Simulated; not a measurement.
# Na2Be2Sb2, r2SCAN: a self-consistent calculation at fixed positions

Program: an electronic-structure code (development build), plane waves with its own PAW datasets. The cell is a known structure type with other elements put in, at an estimated volume. It was generated, and needn't be a real material.

## Input

Lengths are in Å, energies in eV and positions fractional. Keys for the starting density, mixing and convergence are left out.

```yaml
crystal:
  lattice:
    - [3.944792, 0.0, 0.0]
    - [-1.972396, 3.416293, 0.0]
    - [0.0, 0.0, 9.240313]
  atoms:
    - { symbol: Na, position: [0.0, 0.0, 0.0] }
    - { symbol: Na, position: [0.0, 0.0, 0.5] }
    - { symbol: Be, position: [0.3333, 0.6667, 0.75] }
    - { symbol: Be, position: [0.6666, 0.3333, 0.25] }
    - { symbol: Sb, position: [0.3333, 0.6667, 0.25] }
    - { symbol: Sb, position: [0.6666, 0.3333, 0.75] }
kpoints:
  mp_grid: { grid: [5, 5, 2], shift: [0.0, 0.0, 0.0] }
magnetization:
  spin_polarized: false
scf:
  occupations: { method: fermi_dirac }
  lower_state_search: "off"
hamiltonian:
  pseudopotentials: { kind: paw }
  xc: r2scan
basis:
  ecutwfc: 500
```

## Result

- Free energy: -16163.5142 eV per cell, -2693.9190 eV per atom (its zero depends on the PAW datasets)
- Energy extrapolated to zero smearing: -16163.5133 eV per cell
- Valence electrons: 52
- k-points at the start of the run: 18
- Spin: not polarised

Electrons near each atom are the smooth valence density's integral over a sphere (radii in Å: Na 1.40, Be 1.31, Sb 1.40). The spheres may overlap, only waves up to 11 Å⁻¹ are summed, and the values aren't ionic charges.

| Atom | Electrons |
|---|---|
| Na 1 | 8.26 |
| Na 2 | 8.26 |
| Be 3 | 2.16 |
| Be 4 | 2.16 |
| Sb 5 | 13.48 |
| Sb 6 | 13.48 |

Long-wave Fourier components of the smooth valence density, as its integral over the cell times exp(-iG·r), in electrons:

| h k l | d, Å | Re | Im |
|---|---|---|---|
| 0 0 2 | 4.620 | -10.8 | 0.00 |
| 0 1 0 | 3.416 | 3.29 | 0.00 |
| 1 0 0 | 3.416 | 3.28 | 0.00 |
| 1 -1 0 | 3.416 | 3.28 | 0.00 |
| 0 1 1 | 3.204 | 15.2 | 0.00 |
| 0 1 -1 | 3.204 | -15.2 | 0.00 |
| 1 0 1 | 3.204 | -15.2 | 0.00 |
| 1 0 -1 | 3.204 | 15.2 | 0.00 |
| 1 -1 1 | 3.204 | 15.2 | 0.00 |
| 1 -1 -1 | 3.204 | -15.2 | 0.00 |
| 0 1 2 | 2.747 | 21.5 | 0.00 |
| 0 1 -2 | 2.747 | 21.5 | 0.00 |
| 1 0 2 | 2.747 | 21.5 | 0.00 |
| 1 0 -2 | 2.747 | 21.5 | 0.00 |

This state isn't known to be the ground state.
